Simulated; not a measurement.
# Co2Si6V2, a composed functional: a self-consistent calculation at fixed positions

Program: an electronic-structure code (development build), plane waves with its own PAW datasets. The cell is a known structure type with other elements put in, then strained and with its atoms displaced. It was generated, and needn't be a real material.

## Input

Lengths are in Å, energies in eV and positions fractional. Keys for the starting density, mixing and convergence are left out.

```yaml
crystal:
  lattice:
    - [3.630718, 0.061044, -0.021304]
    - [1.639153, -10.348705, 0.039069]
    - [0.020883, 0.016885, -3.587752]
  atoms:
    - { symbol: Co, position: [0.202015, 0.590542, 0.748456] }
    - { symbol: Co, position: [0.79275, 0.409238, 0.232547] }
    - { symbol: Si, position: [0.663201, 0.699199, 0.728982] }
    - { symbol: Si, position: [0.33842, 0.297303, 0.24434] }
    - { symbol: V, position: [0.929187, 0.140328, 0.767057] }
    - { symbol: V, position: [0.074665, 0.8549, 0.242256] }
    - { symbol: Si, position: [0.322758, 0.357453, 0.750484] }
    - { symbol: Si, position: [0.685762, 0.659229, 0.252574] }
    - { symbol: Si, position: [0.516053, 0.946323, 0.756488] }
    - { symbol: Si, position: [0.478986, 0.047473, 0.254474] }
kpoints:
  mp_grid: { grid: [5, 2, 5], shift: [0.0, 0.5, 0.0] }
magnetization:
  spin_polarized: false
scf:
  occupations: { method: fermi_dirac }
  lower_state_search: "off"
hamiltonian:
  pseudopotentials: { kind: paw }
  xc: { exchange: { pbe: 0.87, b88: 0.13 }, correlation: pbe }
basis:
  ecutwfc: 420
```

## Result

- Free energy: -19886.5194 eV per cell, -1988.6519 eV per atom (its zero depends on the PAW datasets)
- Energy extrapolated to zero smearing: -19886.3502 eV per cell
- Valence electrons: 84
- k-points at the start of the run: 25
- Spin: not polarised

Electrons near each atom are the smooth valence density's integral over a sphere (radii in Å: Co 1.39, Si 1.40, V 1.40). The spheres may overlap, only waves up to 11 Å⁻¹ are summed, and the values aren't ionic charges.

| Atom | Electrons |
|---|---|
| Co 1 | 17.06 |
| Co 2 | 17.01 |
| Si 3 | 4.99 |
| Si 4 | 4.78 |
| V 5 | 12.00 |
| V 6 | 12.08 |
| Si 7 | 4.44 |
| Si 8 | 4.56 |
| Si 9 | 4.11 |
| Si 10 | 4.10 |

Long-wave Fourier components of the smooth valence density, as its integral over the cell times exp(-iG·r), in electrons:

| h k l | d, Å | Re | Im |
|---|---|---|---|
| 0 1 0 | 10.374 | -11.9 | 0.55 |
| 0 2 0 | 5.187 | 6.18 | 0.13 |
| 1 0 0 | 3.595 | 18.0 | -0.08 |
| 0 0 1 | 3.587 | 2.66 | 0.02 |
| 1 1 0 | 3.554 | 17.5 | 0.18 |
| 0 3 0 | 3.458 | -5.20 | -1.04 |
| 0 1 -1 | 3.400 | 1.58 | -1.46 |
| 0 1 1 | 3.381 | -1.85 | -1.62 |
| 1 -1 0 | 3.259 | -13.1 | -0.38 |
| 1 2 0 | 3.170 | -12.7 | -0.73 |
| 0 2 -1 | 2.963 | -36.5 | 0.31 |
| 0 2 1 | 2.938 | 37.1 | 1.86 |
| 1 -2 0 | 2.779 | 11.4 | 0.68 |
| 1 3 0 | 2.687 | 12.2 | 0.28 |

This state isn't known to be the ground state.
